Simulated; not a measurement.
# YGe3B, PBE: a self-consistent calculation at fixed positions

Program: an electronic-structure code (development build), plane waves with its own PAW datasets. The cell is a known structure type with other elements put in, then strained and with its atoms displaced. It was generated, and needn't be a real material.

## Input

Lengths are in Å, energies in eV and positions fractional. Keys for the starting density, mixing and convergence are left out.

```yaml
crystal:
  lattice:
    - [4.466177, 0.014836, 0.048658]
    - [0.014836, 4.340902, -0.038215]
    - [0.048658, -0.038215, 4.424738]
  atoms:
    - { symbol: "Y", position: [0.989156, 0.019216, 0.00234] }
    - { symbol: Ge, position: [0.996879, 0.501092, 0.500801] }
    - { symbol: Ge, position: [0.500181, 0.013469, 0.505101] }
    - { symbol: Ge, position: [0.499816, 0.491666, 0.000521] }
    - { symbol: B, position: [0.500586, 0.479753, 0.51123] }
kpoints:
  mp_grid: { grid: [4, 4, 4], shift: [0.0, 0.5, 0.5] }
magnetization:
  spin_polarized: false
scf:
  occupations: { method: fermi_dirac, width: 0.0155 }
  lower_state_search: "off"
hamiltonian:
  pseudopotentials: { kind: paw }
  xc: pbe
basis:
  ecutwfc: 420
```

## Result

- Free energy: -16888.0417 eV per cell, -3377.6083 eV per atom (its zero depends on the PAW datasets)
- Energy extrapolated to zero smearing: -16888.0399 eV per cell
- Valence electrons: 56
- k-points at the start of the run: 32
- Spin: not polarised

Electrons near each atom are the smooth valence density's integral over a sphere (radii in Å: Y 1.40, Ge 1.40, B 1.15). The spheres may overlap, only waves up to 11 Å⁻¹ are summed, and the values aren't ionic charges.

| Atom | Electrons |
|---|---|
| Y 1 | 9.01 |
| Ge 2 | 13.11 |
| Ge 3 | 13.13 |
| Ge 4 | 13.09 |
| B 5 | 2.91 |

Long-wave Fourier components of the smooth valence density, as its integral over the cell times exp(-iG·r), in electrons:

| h k l | d, Å | Re | Im |
|---|---|---|---|
| 1 0 0 | 4.465 | -6.13 | 0.75 |
| 0 0 1 | 4.423 | -6.20 | 0.43 |
| 0 1 0 | 4.340 | -6.28 | -2.64 |
| 1 0 1 | 3.178 | -2.95 | -0.27 |
| 0 1 -1 | 3.126 | -3.01 | -0.34 |
| 1 1 0 | 3.123 | -2.99 | 1.14 |
| 1 0 -1 | 3.109 | -3.05 | 0.57 |
| 1 -1 0 | 3.101 | -3.11 | -0.75 |
| 0 1 1 | 3.071 | -3.02 | -0.10 |
| 1 -1 1 | 2.573 | 29.5 | 1.15 |
| 1 1 1 | 2.555 | 29.3 | -0.87 |
| 1 1 -1 | 2.548 | 29.3 | -0.20 |
| 1 -1 -1 | 2.507 | 28.8 | 1.76 |
| 2 0 0 | 2.233 | 28.0 | 0.77 |

This state isn't known to be the ground state.
